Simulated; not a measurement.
# Sb2, PBE: a self-consistent calculation at fixed positions

Program: an electronic-structure code (development build), plane waves with its own PAW datasets. The system is an isolated atom, molecule or cluster in a periodic box.

## Input

Lengths are in Å, energies in eV and positions fractional. Keys for the starting density, mixing and convergence are left out.

```yaml
crystal:
  lattice:
    - [9.525241, 0.0, 0.0]
    - [0.0, 5.544363, 0.0]
    - [0.0, 0.0, 11.158092]
  atoms:
    - { symbol: Sb, position: [0.558738, 0.473288, 0.765648] }
    - { symbol: Sb, position: [0.410313, 0.520092, 0.061348] }
kpoints:
  mp_grid: { grid: [1, 1, 1], shift: [0.0, 0.0, 0.0] }
magnetization:
  spin_polarized: false
scf:
  occupations: { method: fermi_dirac }
  lower_state_search: "off"
hamiltonian:
  pseudopotentials: { kind: paw }
  xc: pbe
basis:
  ecutwfc: 420
```

## Result

- Free energy: -12963.4186 eV per cell, -6481.7093 eV per atom (its zero depends on the PAW datasets)
- Energy extrapolated to zero smearing: -12963.3054 eV per cell
- Valence electrons: 30
- k-points at the start of the run: 1
- Spin: not polarised

Electrons near each atom are the smooth valence density's integral over a sphere (radii in Å: Sb 1.40). The spheres may overlap, only waves up to 11 Å⁻¹ are summed, and the values aren't ionic charges.

| Atom | Electrons |
|---|---|
| Sb 1 | 12.77 |
| Sb 2 | 12.77 |

Long-wave Fourier components of the smooth valence density, as its integral over the cell times exp(-iG·r), in electrons:

| h k l | d, Å | Re | Im |
|---|---|---|---|
| 0 0 1 | 11.158 | 14.7 | 8.88 |
| 1 0 0 | 9.525 | -24.9 | -2.43 |
| 1 0 1 | 7.245 | -19.1 | -14.3 |
| 1 0 -1 | 7.245 | -4.36 | 2.09 |
| 0 0 2 | 5.579 | -3.19 | -6.06 |
| 0 1 0 | 5.544 | -24.7 | -0.51 |
| 0 1 1 | 4.965 | -9.67 | -6.12 |
| 0 1 -1 | 4.965 | -14.8 | 8.50 |
| 1 0 2 | 4.814 | -1.60 | -3.94 |
| 1 0 -2 | 4.814 | 8.71 | -13.3 |
| 1 1 0 | 4.792 | 22.2 | 2.64 |
| 1 -1 0 | 4.792 | 19.3 | 1.47 |
| 2 0 0 | 4.763 | 13.6 | 2.69 |
| 1 1 1 | 4.403 | 14.7 | 11.4 |

This state isn't known to be the ground state.
